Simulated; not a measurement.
# Cl7Mn4Te, a composed functional: a self-consistent calculation at fixed positions

Program: an electronic-structure code (development build), plane waves with its own PAW datasets. The cell is a known structure type with other elements put in, at an estimated volume. It was generated, and needn't be a real material.

## Input

Lengths are in Å, energies in eV and positions fractional. Keys for the starting density, mixing and convergence are left out.

```yaml
crystal:
  lattice:
    - [0.0, 4.963734, 4.963734]
    - [4.963734, 0.0, 4.963734]
    - [4.963734, 4.963734, 0.0]
  atoms:
    - { symbol: Cl, position: [0.75, 0.75, 0.75] }
    - { symbol: Cl, position: [0.7468, 0.2532, 0.2532] }
    - { symbol: Cl, position: [0.7468, 0.2532, 0.7468] }
    - { symbol: Cl, position: [0.2532, 0.7468, 0.7468] }
    - { symbol: Cl, position: [0.2532, 0.7468, 0.2532] }
    - { symbol: Cl, position: [0.7468, 0.7468, 0.2532] }
    - { symbol: Cl, position: [0.2532, 0.2532, 0.7468] }
    - { symbol: Mn, position: [0.627, 0.627, 0.627] }
    - { symbol: Mn, position: [0.119, 0.627, 0.627] }
    - { symbol: Mn, position: [0.627, 0.627, 0.119] }
    - { symbol: Mn, position: [0.627, 0.119, 0.627] }
    - { symbol: Te, position: [0.0, 0.0, 0.0] }
kpoints:
  mp_grid: { grid: [3, 3, 3], shift: [0.0, 0.0, 0.0] }
magnetization:
  spin_polarized: false
scf:
  occupations: { method: fermi_dirac }
  lower_state_search: "off"
hamiltonian:
  pseudopotentials: { kind: paw }
  xc: { exchange: r2scan, correlation: pbesol }
basis:
  ecutwfc: 500
```

## Result

- Free energy: -30236.9057 eV per cell, -2519.7421 eV per atom (its zero depends on the PAW datasets)
- Energy extrapolated to zero smearing: -30236.6816 eV per cell
- Valence electrons: 125
- k-points at the start of the run: 4
- Spin: not polarised

Electrons near each atom are the smooth valence density's integral over a sphere (radii in Å: Cl 1.28, Mn 1.40, Te 1.40). The spheres may overlap, only waves up to 11 Å⁻¹ are summed, and the values aren't ionic charges.

| Atom | Electrons |
|---|---|
| Cl 1 | 6.88 |
| Cl 2 | 6.55 |
| Cl 3 | 6.55 |
| Cl 4 | 6.55 |
| Cl 5 | 6.55 |
| Cl 6 | 6.55 |
| Cl 7 | 6.55 |
| Mn 8 | 15.25 |
| Mn 9 | 15.25 |
| Mn 10 | 15.25 |
| Mn 11 | 15.25 |
| Te 12 | 14.21 |

Long-wave Fourier components of the smooth valence density, as its integral over the cell times exp(-iG·r), in electrons:

| h k l | d, Å | Re | Im |
|---|---|---|---|
| 0 0 1 | 5.732 | -5.56 | 25.3 |
| 0 1 0 | 5.732 | -5.56 | 25.3 |
| 1 0 0 | 5.732 | -5.56 | 25.3 |
| 1 1 1 | 5.732 | -5.56 | -25.3 |
| 0 1 1 | 4.964 | 16.8 | 0.00 |
| 1 0 1 | 4.964 | 16.8 | 0.00 |
| 1 1 0 | 4.964 | 16.8 | 0.00 |
| 0 1 -1 | 3.510 | 6.32 | 0.00 |
| 1 0 -1 | 3.510 | 6.32 | 0.00 |
| 1 1 2 | 3.510 | 6.32 | 0.00 |
| 1 -1 0 | 3.510 | 6.32 | 0.00 |
| 1 2 1 | 3.510 | 6.32 | 0.00 |
| 2 1 1 | 3.510 | 6.32 | 0.00 |
| 0 1 2 | 2.993 | 24.4 | 11.0 |

This state isn't known to be the ground state.
